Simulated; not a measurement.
# CuNdSe2ReAs, r2SCAN: a self-consistent calculation at fixed positions

Program: an electronic-structure code (development build), plane waves with its own PAW datasets. The cell is a stack of two films. It was generated, and needn't be a real material.

## Input

Lengths are in Å, energies in eV and positions fractional. Keys for the starting density, mixing and convergence are left out.

```yaml
crystal:
  lattice:
    - [3.8879, -0.006907, 0.100996]
    - [1.94993, -3.523689, 0.094328]
    - [0.30825, -0.154469, 12.485793]
  atoms:
    - { symbol: Cu, position: [0.37125, 0.482672, 0.557288], spin: 1.0 }
    - { symbol: Nd, position: [0.054757, 0.073755, 0.232535], spin: -3.0 }
    - { symbol: Se, position: [0.37081, 0.421747, 0.098001] }
    - { symbol: Se, position: [0.665744, 0.707186, 0.357836] }
    - { symbol: Re, position: [0.413986, 0.681952, 0.776129], spin: 2.0 }
    - { symbol: As, position: [0.683942, 0.104191, 0.88489] }
kpoints:
  mp_grid: { grid: [5, 5, 2], shift: [0.0, 0.5, 0.5] }
magnetization:
  spin_polarized: true
scf:
  occupations: { method: fermi_dirac }
hamiltonian:
  pseudopotentials: { kind: paw }
  xc: r2scan
basis:
  ecutwfc: 500
```

## Result

- Free energy: -40677.1265 eV per cell, -6779.5211 eV per atom (its zero depends on the PAW datasets)
- Energy extrapolated to zero smearing: -40677.0815 eV per cell
- Valence electrons: 95
- k-points at the start of the run: 25
- Spin: collinear
- Total spin moment of the cell: about -0.7 μB

Electrons near each atom are the smooth valence density's integral over a sphere (radii in Å: Cu 1.40, Nd 1.40, Se 1.40, Re 1.40, As 1.40). The spheres may overlap, only waves up to 11 Å⁻¹ are summed, and the values aren't ionic charges. The spin moments are the program's own, from other spheres that don't overlap.

| Atom | Electrons | Spin moment, μB |
|---|---|---|
| Cu 1 | 17.87 | -0.01 |
| Nd 2 | 11.62 | -2.99 |
| Se 3 | 15.10 | 0.01 |
| Se 4 | 15.18 | 0.04 |
| Re 5 | 13.16 | 1.95 |
| As 6 | 13.95 | -0.20 |

Long-wave Fourier components of the smooth valence density, as its integral over the cell times exp(-iG·r), in electrons:

| h k l | d, Å | Re | Im |
|---|---|---|---|
| 0 0 1 | 12.471 | 0.25 | -3.94 |
| 0 0 2 | 6.235 | -6.48 | 3.79 |
| 0 0 3 | 4.157 | -14.2 | 5.08 |
| 0 1 0 | 3.519 | -17.5 | 2.67 |
| 0 1 1 | 3.409 | 13.3 | -15.8 |
| 1 1 0 | 3.404 | 19.6 | 14.9 |
| 1 0 0 | 3.397 | -29.8 | -6.82 |
| 0 1 -1 | 3.365 | 15.1 | -12.2 |
| 1 1 1 | 3.332 | -8.91 | 21.3 |
| 1 0 1 | 3.305 | 5.66 | -8.43 |
| 1 0 -1 | 3.251 | 0.81 | 14.9 |
| 1 1 -1 | 3.238 | 13.8 | -2.46 |
| 0 0 4 | 3.118 | -14.3 | -26.3 |
| 0 1 2 | 3.098 | -28.7 | 11.5 |

This state isn't known to be the ground state. An open f shell has many self-consistent states, and a run often ends in a higher one.
